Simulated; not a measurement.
# Ag4Ho2, r2SCAN: a self-consistent calculation at fixed positions

Program: an electronic-structure code (development build), plane waves with its own PAW datasets. The cell is a slab in vacuum. It was generated, and needn't be a real material.

## Input

Lengths are in Å, energies in eV and positions fractional. Keys for the starting density, mixing and convergence are left out.

```yaml
crystal:
  lattice:
    - [3.70694, 0.0, 0.0]
    - [1.825116, -7.25473, 0.0]
    - [0.0, 0.0, 19.69328688]
  atoms:
    - { symbol: Ag, position: [0.298069, 0.51648, 0.43161916] }
    - { symbol: Ag, position: [0.060357, 0.98966, 0.56518231] }
    - { symbol: Ag, position: [0.644919, 0.868996, 0.44902379] }
    - { symbol: Ag, position: [0.480777, 0.243497, 0.56838084] }
    - { symbol: Ho, position: [0.909414, 0.247323, 0.44297187], spin: 4.0 }
    - { symbol: Ho, position: [0.731085, 0.575297, 0.56275874], spin: 4.0 }
kpoints:
  mp_grid: { grid: [5, 3, 1], shift: [0.5, 0.5, 0.0] }
magnetization:
  spin_polarized: true
scf:
  occupations: { method: fermi_dirac }
hamiltonian:
  pseudopotentials: { kind: paw }
  xc: r2scan
efield:
  axis: 3
  dipole_correction: true
basis:
  ecutwfc: 500
```

## Result

- Free energy: -53077.0852 eV per cell, -8846.1809 eV per atom (its zero depends on the PAW datasets)
- Energy extrapolated to zero smearing: -53076.9706 eV per cell
- Valence electrons: 118
- k-points at the start of the run: 8
- Spin: collinear
- Total spin moment of the cell: about 7.5 μB

Electrons near each atom are the smooth valence density's integral over a sphere (radii in Å: Ag 1.40, Ho 1.40). The spheres may overlap, only waves up to 11 Å⁻¹ are summed, and the values aren't ionic charges. The spin moments are the program's own, from other spheres that don't overlap.

| Atom | Electrons | Spin moment, μB |
|---|---|---|
| Ag 1 | 18.15 | 0.01 |
| Ag 2 | 18.09 | 0.00 |
| Ag 3 | 17.96 | 0.01 |
| Ag 4 | 18.20 | 0.00 |
| Ho 5 | 18.91 | 3.58 |
| Ho 6 | 18.80 | 3.51 |

Long-wave Fourier components of the smooth valence density, as its integral over the cell times exp(-iG·r), in electrons:

| h k l | d, Å | Re | Im |
|---|---|---|---|
| 0 0 1 | 19.693 | -108 | 2.25 |
| 0 0 2 | 9.847 | 79.9 | -3.46 |
| 0 1 0 | 7.255 | -3.79 | -12.1 |
| 0 1 1 | 6.808 | 4.89 | 15.0 |
| 0 1 -1 | 6.808 | 1.18 | 6.43 |
| 0 0 3 | 6.564 | -41.5 | 2.98 |
| 0 1 2 | 5.841 | -4.15 | -14.3 |
| 0 1 -2 | 5.841 | 2.12 | 0.07 |
| 0 0 4 | 4.923 | 1.29 | -0.81 |
| 0 1 3 | 4.868 | 1.84 | 9.99 |
| 0 1 -3 | 4.868 | -5.07 | -5.59 |
| 0 1 4 | 4.074 | 1.28 | -3.23 |
| 0 1 -4 | 4.074 | 6.87 | 8.77 |
| 0 0 5 | 3.939 | 32.9 | -2.50 |

This state isn't known to be the ground state. An open f shell has many self-consistent states, and a run often ends in a higher one.
